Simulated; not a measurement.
# Rh4Sm2, PBE: a self-consistent calculation at fixed positions

Program: an electronic-structure code (development build), plane waves with its own PAW datasets. The cell is disordered. It was generated, and needn't be a real material.

## Input

Lengths are in Å, energies in eV and positions fractional. Keys for the starting density, mixing and convergence are left out.

```yaml
crystal:
  lattice:
    - [4.205899, -0.925249, 1.001551]
    - [0.308302, 5.084447, 0.621569]
    - [0.374737, 0.464092, 5.406972]
  atoms:
    - { symbol: Rh, position: [0.665541, 0.271464, 0.09347] }
    - { symbol: Rh, position: [0.157424, 0.342241, 0.147933] }
    - { symbol: Rh, position: [0.606672, 0.973123, 0.819893] }
    - { symbol: Rh, position: [0.979315, 0.403196, 0.597204] }
    - { symbol: Sm, position: [0.845056, 0.761895, 0.200213] }
    - { symbol: Sm, position: [0.212827, 0.937344, 0.542782] }
kpoints:
  mp_grid: { grid: [4, 4, 4], shift: [0.0, 0.0, 0.5] }
magnetization:
  spin_polarized: false
scf:
  occupations: { method: fermi_dirac }
  lower_state_search: "off"
hamiltonian:
  pseudopotentials: { kind: paw }
  xc: pbe
basis:
  ecutwfc: 420
```

## Result

- Free energy: -42090.4163 eV per cell, -7015.0694 eV per atom (its zero depends on the PAW datasets)
- Energy extrapolated to zero smearing: -42089.7579 eV per cell
- Valence electrons: 100
- k-points at the start of the run: 32
- Spin: not polarised

Electrons near each atom are the smooth valence density's integral over a sphere (radii in Å: Rh 1.40, Sm 1.40). The spheres may overlap, only waves up to 11 Å⁻¹ are summed, and the values aren't ionic charges.

| Atom | Electrons |
|---|---|
| Rh 1 | 16.89 |
| Rh 2 | 16.73 |
| Rh 3 | 16.52 |
| Rh 4 | 16.46 |
| Sm 5 | 14.03 |
| Sm 6 | 14.13 |

Long-wave Fourier components of the smooth valence density, as its integral over the cell times exp(-iG·r), in electrons:

| h k l | d, Å | Re | Im |
|---|---|---|---|
| 0 0 1 | 5.062 | 6.57 | -6.77 |
| 0 1 0 | 4.926 | 4.97 | -14.6 |
| 1 0 0 | 4.175 | 12.3 | 8.67 |
| 0 1 1 | 4.087 | -5.34 | 3.24 |
| 1 0 1 | 3.855 | -15.7 | 8.59 |
| 1 -1 0 | 3.536 | -16.4 | 3.31 |
| 0 1 -1 | 3.152 | 3.40 | -21.1 |
| 1 1 1 | 3.061 | 6.13 | 18.1 |
| 1 -1 1 | 3.011 | -3.76 | -11.4 |
| 1 1 0 | 2.921 | -19.4 | 0.51 |
| 1 0 -1 | 2.823 | -13.2 | 20.6 |
| 1 -1 -1 | 2.798 | 10.9 | 23.2 |
| 1 0 2 | 2.538 | -0.75 | -26.5 |
| 0 0 2 | 2.531 | -1.53 | -26.6 |

This state isn't known to be the ground state.
